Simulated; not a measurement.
# MnMg, ωPBEh: a self-consistent calculation at fixed positions

Program: an electronic-structure code (development build), plane waves with its own PAW datasets. The cell is a known structure type with other elements put in, then strained and with its atoms displaced. It was generated, and needn't be a real material.

## Input

Lengths are in Å, energies in eV and positions fractional. Keys for the starting density, mixing and convergence are left out.

```yaml
crystal:
  lattice:
    - [3.157377, -0.036778, -0.108274]
    - [-0.036778, 3.199681, 0.069831]
    - [-0.108274, 0.069831, 3.047728]
  atoms:
    - { symbol: Mn, position: [0.509806, 0.53366, 0.501755], spin: 4.5 }
    - { symbol: Mg, position: [0.023609, 0.024371, 0.96387] }
kpoints:
  mp_grid: { grid: [3, 3, 4], shift: [0, 0, 0] }
magnetization:
  spin_polarized: true
scf:
  occupations: { method: gaussian, width: 0.1462 }
hamiltonian:
  pseudopotentials: { kind: paw }
  xc: wpbeh
basis:
  ecutwfc: 420
```

## Result

The hybrid ran on the mesh above. Its free energy and density were then corrected to a 6×6×6 mesh, by adding the change that a PBE run showed between the two meshes.

- Free energy: -5822.4943 eV per cell, -2911.2472 eV per atom (its zero depends on the PAW datasets)
- Valence electrons: 25
- k-points at the start of the run: 19
- Spin: collinear
- Total spin moment of the cell: about 3.5 μB

Electrons near each atom are the smooth valence density's integral over a sphere (radii in Å: Mn 1.40, Mg 1.40). The spheres may overlap, only waves up to 11 Å⁻¹ are summed, and the values aren't ionic charges. The spin moments are the program's own, from other spheres that don't overlap.

| Atom | Electrons | Spin moment, μB |
|---|---|---|
| Mn 1 | 14.24 | 3.83 |
| Mg 2 | 9.38 | -0.16 |

Long-wave Fourier components of the smooth valence density, as its integral over the cell times exp(-iG·r), in electrons:

| h k l | d, Å | Re | Im |
|---|---|---|---|
| 0 1 0 | 3.197 | -3.25 | 1.14 |
| 1 0 0 | 3.151 | -3.42 | -0.43 |
| 0 0 1 | 3.040 | -3.41 | 1.75 |
| 1 -1 0 | 2.268 | 14.5 | 1.29 |
| 1 0 -1 | 2.267 | 14.1 | -2.68 |
| 0 1 1 | 2.252 | 14.3 | -1.39 |
| 1 1 0 | 2.221 | 13.8 | -4.04 |
| 0 1 -1 | 2.157 | 13.5 | -3.83 |
| 1 0 1 | 2.116 | 13.8 | -0.11 |
| 1 -1 -1 | 1.892 | -1.62 | -2.35 |
| 1 1 -1 | 1.809 | -1.89 | -0.95 |
| 1 1 1 | 1.778 | -1.08 | 1.46 |
| 1 -1 1 | 1.751 | -1.35 | 0.30 |
| 0 2 0 | 1.598 | 9.98 | -3.87 |

This state isn't known to be the ground state.
